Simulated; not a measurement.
# NiSr2O3, r2SCAN +U: a self-consistent calculation at fixed positions

Program: an electronic-structure code (development build), plane waves with its own PAW datasets. The cell is a known structure type with other elements put in, then strained and with its atoms displaced. It was generated, and needn't be a real material.

## Input

Lengths are in Å, energies in eV and positions fractional. Keys for the starting density, mixing and convergence are left out.

```yaml
crystal:
  lattice:
    - [-0.072672, 4.005195, -0.118061]
    - [3.364971, -0.064496, -0.110676]
    - [1.847219, 2.160705, -6.342964]
  atoms:
    - { symbol: Ni, position: [0.505762, 0.998952, 0.015006] }
    - { symbol: Sr, position: [0.101862, 0.630071, 0.718253] }
    - { symbol: Sr, position: [0.870496, 0.327361, 0.295167] }
    - { symbol: O, position: [0.364284, 0.832206, 0.280353] }
    - { symbol: O, position: [0.678569, 0.192748, 0.710867] }
    - { symbol: O, position: [0.023624, 0.015728, 0.99063] }
kpoints:
  mp_grid: { grid: [5, 6, 3], shift: [0.5, 0.5, 0.5] }
magnetization:
  spin_polarized: true
  magnetic_field: 5.27
scf:
  occupations: { method: fermi_dirac }
hamiltonian:
  pseudopotentials: { kind: paw }
  xc: r2scan
  hubbard:
    projectors: all-electron-ortho-atomic
    sites: [{ species: Ni, l: d, u_eff: 2.31 }]
basis:
  ecutwfc: 500
```

## Result

- Free energy: -14665.7708 eV per cell, -2444.2951 eV per atom (its zero depends on the PAW datasets)
- Energy extrapolated to zero smearing: -14665.7707 eV per cell
- Valence electrons: 56
- k-points at the start of the run: 45
- Spin: collinear, with every site's spin moment under 0.01 μB

Electrons near each atom are the smooth valence density's integral over a sphere (radii in Å: Ni 1.38, Sr 1.40, O 0.95). The spheres may overlap, only waves up to 11 Å⁻¹ are summed, and the values aren't ionic charges.

| Atom | Electrons |
|---|---|
| Ni 1 | 18.77 |
| Sr 2 | 8.29 |
| Sr 3 | 8.16 |
| O 4 | 5.84 |
| O 5 | 5.73 |
| O 6 | 5.74 |

Eigenvalues of the Hubbard occupation matrices (spin up; spin down):

- Ni 1 3d: 0.35 0.92 0.99 0.99 0.99; 0.35 0.92 0.99 0.99 0.99

Long-wave Fourier components of the smooth valence density, as its integral over the cell times exp(-iG·r), in electrons:

| h k l | d, Å | Re | Im |
|---|---|---|---|
| 0 0 1 | 6.210 | 16.0 | -1.07 |
| 1 0 1 | 3.876 | -11.2 | 2.51 |
| 1 0 0 | 3.738 | -6.56 | 1.29 |
| 0 1 1 | 3.297 | 19.7 | -2.43 |
| 0 1 0 | 3.188 | 16.7 | -1.46 |
| 0 0 2 | 3.105 | 0.91 | -1.82 |
| 1 0 2 | 2.969 | -9.75 | 2.24 |
| 1 0 -1 | 2.791 | -7.74 | -3.89 |
| 0 1 2 | 2.697 | 17.5 | -1.74 |
| 1 -1 0 | 2.624 | -24.3 | 1.16 |
| 0 1 -1 | 2.526 | 15.2 | 2.64 |
| 1 1 1 | 2.522 | -22.9 | 0.91 |
| 1 -1 -1 | 2.427 | -7.41 | -1.07 |
| 1 1 2 | 2.412 | -6.22 | 2.57 |

This state isn't known to be the ground state.
